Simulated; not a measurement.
# Cu2F6, PBE +U: a self-consistent calculation at fixed positions

Program: an electronic-structure code (development build), plane waves with its own PAW datasets. The cell is a known structure type with other elements put in, at an estimated volume. It was generated, and needn't be a real material.

## Input

Lengths are in Å, energies in eV and positions fractional. Keys for the starting density, mixing and convergence are left out.

```yaml
crystal:
  lattice:
    - [0.0, 3.81327026, 3.81327026]
    - [3.81327026, 0.0, 3.81327026]
    - [3.81327026, 3.81327026, 0.0]
  atoms:
    - { symbol: Cu, position: [0.0, 0.0, 0.0], spin: 2.0 }
    - { symbol: Cu, position: [0.5, 0.5, 0.5], spin: 2.0 }
    - { symbol: F, position: [0.75, 0.25, 0.25] }
    - { symbol: F, position: [0.25, 0.75, 0.75] }
    - { symbol: F, position: [0.25, 0.75, 0.25] }
    - { symbol: F, position: [0.75, 0.25, 0.75] }
    - { symbol: F, position: [0.25, 0.25, 0.75] }
    - { symbol: F, position: [0.75, 0.75, 0.25] }
kpoints:
  mp_grid: { grid: [4, 4, 4], shift: [0.0, 0.0, 0.0] }
magnetization:
  spin_polarized: true
scf:
  occupations: { method: fermi_dirac, width: 0.0632 }
hamiltonian:
  pseudopotentials: { kind: paw }
  xc: pbe
  hubbard:
    projectors: all-electron-ortho-atomic
    sites: [{ species: Cu, l: d, u_eff: 4.87 }]
basis:
  ecutwfc: 420
```

## Result

- Free energy: -18091.3186 eV per cell, -2261.4148 eV per atom (its zero depends on the PAW datasets)
- Energy extrapolated to zero smearing: -18091.3162 eV per cell
- Valence electrons: 80
- k-points at the start of the run: 36 (the crystal's symmetry wasn't imposed)
- Spin: collinear
- Total spin moment of the cell: about 0.0 μB

Electrons near each atom are the smooth valence density's integral over a sphere (radii in Å: Cu 1.40, F 0.96). The spheres may overlap, only waves up to 11 Å⁻¹ are summed, and the values aren't ionic charges. The spin moments are the program's own, from other spheres that don't overlap.

| Atom | Electrons | Spin moment, μB |
|---|---|---|
| Cu 1 | 19.25 | -0.99 |
| Cu 2 | 19.25 | 0.99 |
| F 3 | 6.67 | 0.00 |
| F 4 | 6.67 | 0.00 |
| F 5 | 6.67 | 0.00 |
| F 6 | 6.67 | 0.00 |
| F 7 | 6.67 | 0.00 |
| F 8 | 6.67 | 0.00 |

Long-wave Fourier components of the smooth valence density, as its integral over the cell times exp(-iG·r), in electrons:

| h k l | d, Å | Re | Im |
|---|---|---|---|
| 0 1 1 | 3.813 | 42.9 | 0.00 |
| 1 0 1 | 3.813 | 42.9 | 0.00 |
| 1 1 0 | 3.813 | 42.9 | 0.00 |
| 0 1 -1 | 2.696 | 16.8 | 0.00 |
| 1 0 -1 | 2.696 | 16.8 | 0.00 |
| 1 1 2 | 2.696 | 16.8 | 0.00 |
| 1 2 1 | 2.696 | 16.8 | 0.00 |
| 1 -1 0 | 2.696 | 16.8 | 0.00 |
| 2 1 1 | 2.696 | 16.8 | 0.00 |
| 0 0 2 | 2.202 | -1.99 | 0.00 |
| 0 2 0 | 2.202 | -1.99 | 0.00 |
| 2 0 0 | 2.202 | -1.99 | 0.00 |
| 2 2 2 | 2.202 | -1.99 | 0.00 |
| 0 2 2 | 1.907 | 44.3 | 0.00 |

This state isn't known to be the ground state.
